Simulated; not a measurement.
# O8S2Ni2, a composed functional: a self-consistent calculation at fixed positions

Program: an electronic-structure code (development build), plane waves with its own PAW datasets. The cell is strained, with displaced atoms. It was generated, and needn't be a real material.

## Input

Lengths are in Å, energies in eV and positions fractional. Keys for the starting density, mixing and convergence are left out.

```yaml
crystal:
  lattice:
    - [2.646404, 4.008983, -0.01979]
    - [2.591226, -3.972711, -0.022925]
    - [0.052518, -0.002534, -6.353619]
  atoms:
    - { symbol: O, position: [0.224119, 0.755265, 0.935075] }
    - { symbol: O, position: [0.757375, 0.254718, 0.466449] }
    - { symbol: O, position: [0.790895, 0.243564, 0.042915] }
    - { symbol: O, position: [0.295429, 0.766189, 0.540264] }
    - { symbol: S, position: [0.366556, 0.655637, 0.754475] }
    - { symbol: S, position: [0.600478, 0.337793, 0.244072] }
    - { symbol: Ni, position: [0.980628, 0.963616, 0.027216] }
    - { symbol: Ni, position: [0.994056, 0.035358, 0.497003] }
    - { symbol: O, position: [0.695902, 0.773025, 0.741656] }
    - { symbol: O, position: [0.241378, 0.241795, 0.247349] }
    - { symbol: O, position: [0.741888, 0.718132, 0.265962] }
    - { symbol: O, position: [0.25843, 0.288221, 0.755869] }
kpoints:
  mp_grid: { grid: [4, 4, 3], shift: [0.5, 0.5, 0.0] }
magnetization:
  spin_polarized: false
scf:
  occupations: { method: fermi_dirac }
  lower_state_search: "off"
hamiltonian:
  pseudopotentials: { kind: paw }
  xc: { exchange: r2scan, correlation: pbesol }
basis:
  ecutwfc: 500
```

## Result

- Free energy: -18064.0539 eV per cell, -1505.3378 eV per atom (its zero depends on the PAW datasets)
- Energy extrapolated to zero smearing: -18063.9376 eV per cell
- Valence electrons: 96
- k-points at the start of the run: 24
- Spin: not polarised

Electrons near each atom are the smooth valence density's integral over a sphere (radii in Å: O 0.95, S 1.32, Ni 1.38). The spheres may overlap, only waves up to 11 Å⁻¹ are summed, and the values aren't ionic charges.

| Atom | Electrons |
|---|---|
| O 1 | 5.96 |
| O 2 | 5.69 |
| O 3 | 5.66 |
| O 4 | 5.86 |
| S 5 | 9.23 |
| S 6 | 7.05 |
| Ni 7 | 17.88 |
| Ni 8 | 17.68 |
| O 9 | 6.01 |
| O 10 | 5.81 |
| O 11 | 5.75 |
| O 12 | 5.79 |

Long-wave Fourier components of the smooth valence density, as its integral over the cell times exp(-iG·r), in electrons:

| h k l | d, Å | Re | Im |
|---|---|---|---|
| 0 0 1 | 6.353 | -0.91 | -2.05 |
| 1 0 0 | 4.407 | 24.2 | 1.69 |
| 0 1 0 | 4.351 | 25.5 | 0.08 |
| 1 -1 0 | 3.991 | 27.7 | 6.27 |
| 1 0 1 | 3.643 | 12.6 | -4.60 |
| 0 1 1 | 3.614 | -10.2 | 2.89 |
| 1 0 -1 | 3.598 | -7.07 | 4.82 |
| 0 1 -1 | 3.566 | 9.59 | 7.52 |
| 1 -1 -1 | 3.381 | 8.82 | -1.18 |
| 1 -1 1 | 3.378 | -8.27 | -10.0 |
| 0 0 2 | 3.176 | 19.1 | -2.91 |
| 1 1 0 | 2.618 | 27.2 | -0.76 |
| 1 0 2 | 2.593 | 30.4 | 0.31 |
| 0 1 2 | 2.583 | 26.1 | -4.90 |

This state isn't known to be the ground state.
